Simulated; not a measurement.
# Bi2Hg3Cl8S2, PBE: a self-consistent calculation at fixed positions

Program: an electronic-structure code (development build), plane waves with its own PAW datasets. The cell is disordered. It was generated, and needn't be a real material.

## Input

Lengths are in Å, energies in eV and positions fractional. Keys for the starting density, mixing and convergence are left out.

```yaml
crystal:
  lattice:
    - [7.810914, 0.100152, -0.303072]
    - [0.109847, 8.036623, -0.549443]
    - [1.235438, 0.5252, 6.434658]
  atoms:
    - { symbol: Bi, position: [0.915405, 0.868768, 0.617866] }
    - { symbol: Bi, position: [0.50333, 0.325913, 0.672549] }
    - { symbol: Hg, position: [0.136134, 0.190865, 0.380955] }
    - { symbol: Hg, position: [0.911687, 0.387101, 0.77488] }
    - { symbol: Hg, position: [0.595123, 0.992238, 0.343831] }
    - { symbol: Cl, position: [0.47897, 0.326098, 0.161519] }
    - { symbol: Cl, position: [0.745445, 0.667022, 0.062766] }
    - { symbol: Cl, position: [0.17608, 0.589334, 0.958538] }
    - { symbol: Cl, position: [0.237436, 0.032366, 0.773086] }
    - { symbol: Cl, position: [0.925741, 0.078185, 0.052265] }
    - { symbol: Cl, position: [0.555782, 0.92877, 0.894454] }
    - { symbol: Cl, position: [0.392786, 0.72388, 0.606366] }
    - { symbol: Cl, position: [0.8063, 0.372211, 0.288024] }
    - { symbol: S, position: [0.267938, 0.857933, 0.196255] }
    - { symbol: S, position: [0.139325, 0.565338, 0.409062] }
kpoints:
  mp_grid: { grid: [3, 3, 3], shift: [0.0, 0.5, 0.5] }
magnetization:
  spin_polarized: false
scf:
  occupations: { method: fermi_dirac }
  lower_state_search: "off"
hamiltonian:
  pseudopotentials: { kind: paw }
  xc: pbe
basis:
  ecutwfc: 420
```

## Result

- Free energy: -76670.2752 eV per cell, -5111.3517 eV per atom (its zero depends on the PAW datasets)
- Energy extrapolated to zero smearing: -76670.0645 eV per cell
- Valence electrons: 158
- k-points at the start of the run: 14
- Spin: not polarised

Electrons near each atom are the smooth valence density's integral over a sphere (radii in Å: Bi 1.40, Hg 1.40, Cl 1.28, S 1.32). The spheres may overlap, only waves up to 11 Å⁻¹ are summed, and the values aren't ionic charges.

| Atom | Electrons |
|---|---|
| Bi 1 | 12.40 |
| Bi 2 | 12.38 |
| Hg 3 | 18.34 |
| Hg 4 | 18.36 |
| Hg 5 | 18.35 |
| Cl 6 | 6.07 |
| Cl 7 | 6.03 |
| Cl 8 | 6.02 |
| Cl 9 | 6.07 |
| Cl 10 | 6.08 |
| Cl 11 | 6.05 |
| Cl 12 | 6.02 |
| Cl 13 | 6.04 |
| S 14 | 4.82 |
| S 15 | 4.81 |

Long-wave Fourier components of the smooth valence density, as its integral over the cell times exp(-iG·r), in electrons:

| h k l | d, Å | Re | Im |
|---|---|---|---|
| 0 1 0 | 8.052 | 13.2 | -20.7 |
| 1 0 0 | 7.725 | 7.30 | 4.43 |
| 0 0 1 | 6.498 | -17.8 | 2.42 |
| 1 1 0 | 5.651 | -13.9 | -6.73 |
| 1 -1 0 | 5.501 | -9.71 | 5.85 |
| 1 0 1 | 5.388 | -4.21 | 17.2 |
| 0 1 1 | 5.085 | -15.2 | -10.1 |
| 0 1 -1 | 5.029 | -8.94 | 26.3 |
| 1 0 -1 | 4.640 | 4.75 | -3.17 |
| 1 1 1 | 4.537 | 5.81 | 5.30 |
| 1 -1 1 | 4.421 | 3.33 | -6.30 |
| 1 1 -1 | 4.035 | 3.31 | -14.9 |
| 0 2 0 | 4.026 | 3.70 | 21.5 |
| 1 -1 -1 | 4.006 | -20.7 | 0.29 |

This state isn't known to be the ground state.
